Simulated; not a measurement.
# CrCl2, PBE: a self-consistent calculation at fixed positions

Program: an electronic-structure code (development build), plane waves with its own PAW datasets. The cell is a known structure type with other elements put in, at an estimated volume. It was generated, and needn't be a real material.

## Input

Lengths are in Å, energies in eV and positions fractional. Keys for the starting density, mixing and convergence are left out.

```yaml
crystal:
  lattice:
    - [1.806753, 3.129387, 0.0]
    - [-1.806753, 3.129387, 0.0]
    - [0.0, 0.0, 5.780603]
  atoms:
    - { symbol: Cr, position: [0.0, 0.0, 0.0] }
    - { symbol: Cl, position: [0.33333, 0.33334, 0.239] }
    - { symbol: Cl, position: [0.66667, 0.66666, 0.761] }
kpoints:
  mp_grid: { grid: [6, 6, 3], shift: [0.0, 0.0, 0.5] }
magnetization:
  spin_polarized: false
scf:
  occupations: { method: gaussian, width: 0.1167 }
  lower_state_search: "off"
hamiltonian:
  pseudopotentials: { kind: paw }
  xc: pbe
basis:
  ecutwfc: 420
```

## Result

- Free energy: -5537.7818 eV per cell, -1845.9273 eV per atom (its zero depends on the PAW datasets)
- Energy extrapolated to zero smearing: -5537.7426 eV per cell
- Valence electrons: 28
- k-points at the start of the run: 17
- Spin: not polarised

Electrons near each atom are the smooth valence density's integral over a sphere (radii in Å: Cr 1.40, Cl 1.28). The spheres may overlap, only waves up to 11 Å⁻¹ are summed, and the values aren't ionic charges.

| Atom | Electrons |
|---|---|
| Cr 1 | 13.05 |
| Cl 2 | 6.22 |
| Cl 3 | 6.22 |

Long-wave Fourier components of the smooth valence density, as the integral over the cell of the density times exp(-iG·r), in electrons:

| h k l | d, Å | Re | Im |
|---|---|---|---|
| 0 0 1 | 5.781 | 13.0 | 0.00 |
| 0 1 0 | 3.129 | 5.91 | 0.00 |
| 1 1 0 | 3.129 | 5.91 | 0.00 |
| 1 0 0 | 3.129 | 5.91 | 0.00 |
| 0 0 2 | 2.890 | 2.62 | 0.00 |
| 0 1 1 | 2.752 | 3.33 | 0.00 |
| 0 1 -1 | 2.752 | 13.8 | 0.00 |
| 1 1 1 | 2.752 | 13.8 | 0.00 |
| 1 1 -1 | 2.752 | 3.33 | 0.00 |
| 1 0 1 | 2.752 | 3.33 | 0.00 |
| 1 0 -1 | 2.752 | 13.8 | 0.00 |
| 0 1 2 | 2.123 | 8.30 | 0.00 |
| 0 1 -2 | 2.123 | 9.15 | 0.00 |
| 1 0 2 | 2.123 | 8.30 | 0.00 |

This state isn't known to be the ground state. Spin polarisation was switched off, and a magnetic state may lie much lower.
